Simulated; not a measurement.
# Ir2Sn2, PBE: a self-consistent calculation at fixed positions

Program: an electronic-structure code (development build), plane waves with its own PAW datasets. The cell is a known structure type with other elements put in, at an estimated volume. It was generated, and needn't be a real material.

## Input

Lengths are in Å, energies in eV and positions fractional. Keys for the starting density, mixing and convergence are left out.

```yaml
crystal:
  lattice:
    - [4.124664, 0.0, 0.0]
    - [-2.062332, 3.572066, 0.0]
    - [0.0, 0.0, 5.269608]
  atoms:
    - { symbol: Ir, position: [0.0, 0.0, 0.0] }
    - { symbol: Ir, position: [0.0, 0.0, 0.5] }
    - { symbol: Sn, position: [0.3333, 0.6667, 0.25] }
    - { symbol: Sn, position: [0.6666, 0.3333, 0.75] }
kpoints:
  mp_grid: { grid: [5, 5, 4], shift: [0.0, 0.0, 0.5] }
magnetization:
  spin_polarized: false
scf:
  occupations: { method: fermi_dirac, width: 0.1229 }
  lower_state_search: "off"
hamiltonian:
  pseudopotentials: { kind: paw }
  xc: pbe
basis:
  ecutwfc: 420
```

## Result

- Free energy: -35919.6603 eV per cell, -8979.9151 eV per atom (its zero depends on the PAW datasets)
- Energy extrapolated to zero smearing: -35919.5920 eV per cell
- Valence electrons: 62
- k-points at the start of the run: 18
- Spin: not polarised

Electrons near each atom are the smooth valence density's integral over a sphere (radii in Å: Ir 1.40, Sn 1.40). The spheres may overlap, only waves up to 11 Å⁻¹ are summed, and the values aren't ionic charges.

| Atom | Electrons |
|---|---|
| Ir 1 | 16.17 |
| Ir 2 | 16.17 |
| Sn 3 | 12.43 |
| Sn 4 | 12.43 |

Long-wave Fourier components of the smooth valence density, as its integral over the cell times exp(-iG·r), in electrons:

| h k l | d, Å | Re | Im |
|---|---|---|---|
| 0 1 0 | 3.572 | 13.8 | 0.00 |
| 1 0 0 | 3.572 | 13.8 | 0.00 |
| 1 -1 0 | 3.572 | 13.8 | 0.00 |
| 0 1 1 | 2.957 | 13.9 | 0.00 |
| 0 1 -1 | 2.957 | -13.9 | 0.00 |
| 1 0 1 | 2.957 | -13.9 | 0.00 |
| 1 0 -1 | 2.957 | 13.9 | 0.00 |
| 1 -1 1 | 2.957 | 13.9 | 0.00 |
| 1 -1 -1 | 2.957 | -13.9 | 0.00 |
| 0 0 2 | 2.635 | 2.79 | 0.00 |
| 0 1 2 | 2.120 | 18.2 | 0.00 |
| 0 1 -2 | 2.120 | 18.2 | 0.00 |
| 1 0 2 | 2.120 | 18.2 | 0.00 |
| 1 0 -2 | 2.120 | 18.2 | 0.00 |

This state isn't known to be the ground state.
